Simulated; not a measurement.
# Nb3Al12, a composed functional: a self-consistent calculation at fixed positions

Program: an electronic-structure code (development build), plane waves with its own PAW datasets. The cell is a known structure type with other elements put in, at an estimated volume. It was generated, and needn't be a real material.

## Input

Lengths are in Å, energies in eV and positions fractional. Keys for the starting density, mixing and convergence are left out.

```yaml
crystal:
  lattice:
    - [5.2979642, 0.0, 0.0]
    - [2.6489826, -8.94379478, 0.0]
    - [0.94385221, 0.0, -5.1644523]
  atoms:
    - { symbol: Nb, position: [0.28855, 0.2735, 0.1911] }
    - { symbol: Nb, position: [0.56205, 0.7265, 0.1911] }
    - { symbol: Al, position: [0.2655, 0.0, 0.0048] }
    - { symbol: Nb, position: [0.7728, 0.0, 0.8505] }
    - { symbol: Al, position: [0.6177, 0.0, 0.3647] }
    - { symbol: Al, position: [0.8149, 0.2366, 0.0771] }
    - { symbol: Al, position: [0.0515, 0.7634, 0.0771] }
    - { symbol: Al, position: [0.4526, 0.2454, 0.6757] }
    - { symbol: Al, position: [0.698, 0.7546, 0.6757] }
    - { symbol: Al, position: [0.0236, 0.153, 0.5442] }
    - { symbol: Al, position: [0.1766, 0.847, 0.5442] }
    - { symbol: Al, position: [0.8379, 0.4672, 0.4379] }
    - { symbol: Al, position: [0.3051, 0.5328, 0.4379] }
    - { symbol: Al, position: [0.9929, 0.4924, 0.924] }
    - { symbol: Al, position: [0.4853, 0.5076, 0.924] }
kpoints:
  mp_grid: { grid: [4, 2, 4], shift: [0.5, 0.0, 0.5] }
magnetization:
  spin_polarized: false
scf:
  occupations: { method: methfessel_paxton, width: 0.2441 }
  lower_state_search: "off"
hamiltonian:
  pseudopotentials: { kind: paw }
  xc:
    exchange: { pbe: { weight: 1.0, kappa: 0.713, mu: 0.2339 } }
    correlation: lyp
basis:
  ecutwfc: 420
```

## Result

- Free energy: -20147.4652 eV per cell, -1343.1643 eV per atom (its zero depends on the PAW datasets)
- Energy extrapolated to zero smearing: -20147.4668 eV per cell
- Valence electrons: 75
- k-points at the start of the run: 16
- Spin: not polarised

Electrons near each atom are the smooth valence density's integral over a sphere (radii in Å: Nb 1.40, Al 1.40). The spheres may overlap, only waves up to 11 Å⁻¹ are summed, and the values aren't ionic charges.

| Atom | Electrons |
|---|---|
| Nb 1 | 11.62 |
| Nb 2 | 11.62 |
| Al 3 | 2.26 |
| Nb 4 | 11.76 |
| Al 5 | 2.27 |
| Al 6 | 2.31 |
| Al 7 | 2.32 |
| Al 8 | 2.27 |
| Al 9 | 2.27 |
| Al 10 | 2.38 |
| Al 11 | 2.38 |
| Al 12 | 2.25 |
| Al 13 | 2.25 |
| Al 14 | 2.32 |
| Al 15 | 2.32 |

Long-wave Fourier components of the smooth valence density, as its integral over the cell times exp(-iG·r), in electrons:

| h k l | d, Å | Re | Im |
|---|---|---|---|
| 0 1 0 | 8.944 | 7.03 | 0.00 |
| 0 0 1 | 5.165 | 12.2 | -9.57 |
| 1 0 0 | 5.004 | -8.93 | 3.65 |
| 1 1 0 | 5.004 | -8.93 | 3.65 |
| 0 1 1 | 4.472 | 3.72 | 9.52 |
| 0 1 -1 | 4.472 | 3.72 | -9.51 |
| 0 2 0 | 4.472 | -7.00 | 0.00 |
| 1 0 1 | 3.950 | -13.7 | 12.7 |
| 1 1 1 | 3.950 | -13.7 | 12.7 |
| 1 -1 0 | 3.924 | 13.3 | 14.1 |
| 1 2 0 | 3.924 | 13.3 | 14.1 |
| 0 2 1 | 3.381 | -0.55 | 18.9 |
| 0 2 -1 | 3.381 | -0.55 | -18.9 |
| 1 -1 1 | 3.350 | 4.16 | -2.64 |

This state isn't known to be the ground state.
